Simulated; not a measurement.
# Ag4B6, a composed functional: a self-consistent calculation at fixed positions

Program: an electronic-structure code (development build), plane waves with its own PAW datasets. The cell is a crystal's, with a point defect. It was generated, and needn't be a real material.

## Input

Lengths are in Å, energies in eV and positions fractional. Keys for the starting density, mixing and convergence are left out.

```yaml
crystal:
  lattice:
    - [1.533141, 2.723467, 0.016961]
    - [-1.656778, 2.794849, 0.021889]
    - [-0.021735, 0.098926, 14.649126]
  atoms:
    - { symbol: Ag, position: [0.353092, 0.32623, 0.140039] }
    - { symbol: B, position: [0.711342, 0.618787, 0.644482] }
    - { symbol: Ag, position: [0.305364, 0.312524, 0.358811] }
    - { symbol: Ag, position: [0.631406, 0.668622, 0.861927] }
    - { symbol: B, position: [0.310445, 0.310302, 0.974022] }
    - { symbol: B, position: [0.680519, 0.655922, 0.474559] }
    - { symbol: Ag, position: [0.253945, 0.358316, 0.530977] }
    - { symbol: B, position: [0.606738, 0.726567, 0.027524] }
    - { symbol: B, position: [0.388607, 0.278818, 0.749102] }
    - { symbol: B, position: [0.630141, 0.696975, 0.242692] }
kpoints:
  mp_grid: { grid: [7, 6, 2], shift: [0.5, 0.0, 0.0] }
magnetization:
  spin_polarized: false
scf:
  occupations: { method: fermi_dirac }
  lower_state_search: "off"
hamiltonian:
  pseudopotentials: { kind: paw }
  xc: { exchange: rpbe, correlation: pbe }
basis:
  ecutwfc: 420
```

## Result

- Free energy: -31321.3355 eV per cell, -3132.1336 eV per atom (its zero depends on the PAW datasets)
- Energy extrapolated to zero smearing: -31321.2769 eV per cell
- Valence electrons: 94
- k-points at the start of the run: 44
- Spin: not polarised

Electrons near each atom are the smooth valence density's integral over a sphere (radii in Å: Ag 1.40, B 1.15). The spheres may overlap, only waves up to 11 Å⁻¹ are summed, and the values aren't ionic charges.

| Atom | Electrons |
|---|---|
| Ag 1 | 18.21 |
| B 2 | 2.28 |
| Ag 3 | 18.18 |
| Ag 4 | 18.13 |
| B 5 | 2.66 |
| B 6 | 3.30 |
| Ag 7 | 18.86 |
| B 8 | 2.67 |
| B 9 | 2.20 |
| B 10 | 2.35 |

Long-wave Fourier components of the smooth valence density, as its integral over the cell times exp(-iG·r), in electrons:

| h k l | d, Å | Re | Im |
|---|---|---|---|
| 0 0 1 | 14.648 | -4.91 | -9.19 |
| 0 0 2 | 7.324 | 8.10 | 8.63 |
| 0 0 3 | 4.883 | -23.2 | 1.68 |
| 0 0 4 | 3.662 | -23.6 | -12.7 |
| 0 0 5 | 2.930 | -10.6 | 20.1 |
| 0 1 0 | 2.815 | -26.0 | -18.7 |
| 0 1 1 | 2.769 | -17.1 | 16.0 |
| 0 1 -1 | 2.759 | 24.1 | 13.1 |
| 1 1 0 | 2.757 | -29.9 | 12.8 |
| 1 1 1 | 2.716 | 27.7 | -5.79 |
| 1 0 0 | 2.708 | -22.5 | -21.4 |
| 1 1 -1 | 2.703 | -11.5 | -17.2 |
| 1 0 1 | 2.665 | -26.0 | 18.1 |
| 1 0 -1 | 2.660 | 11.1 | 13.5 |

This state isn't known to be the ground state.
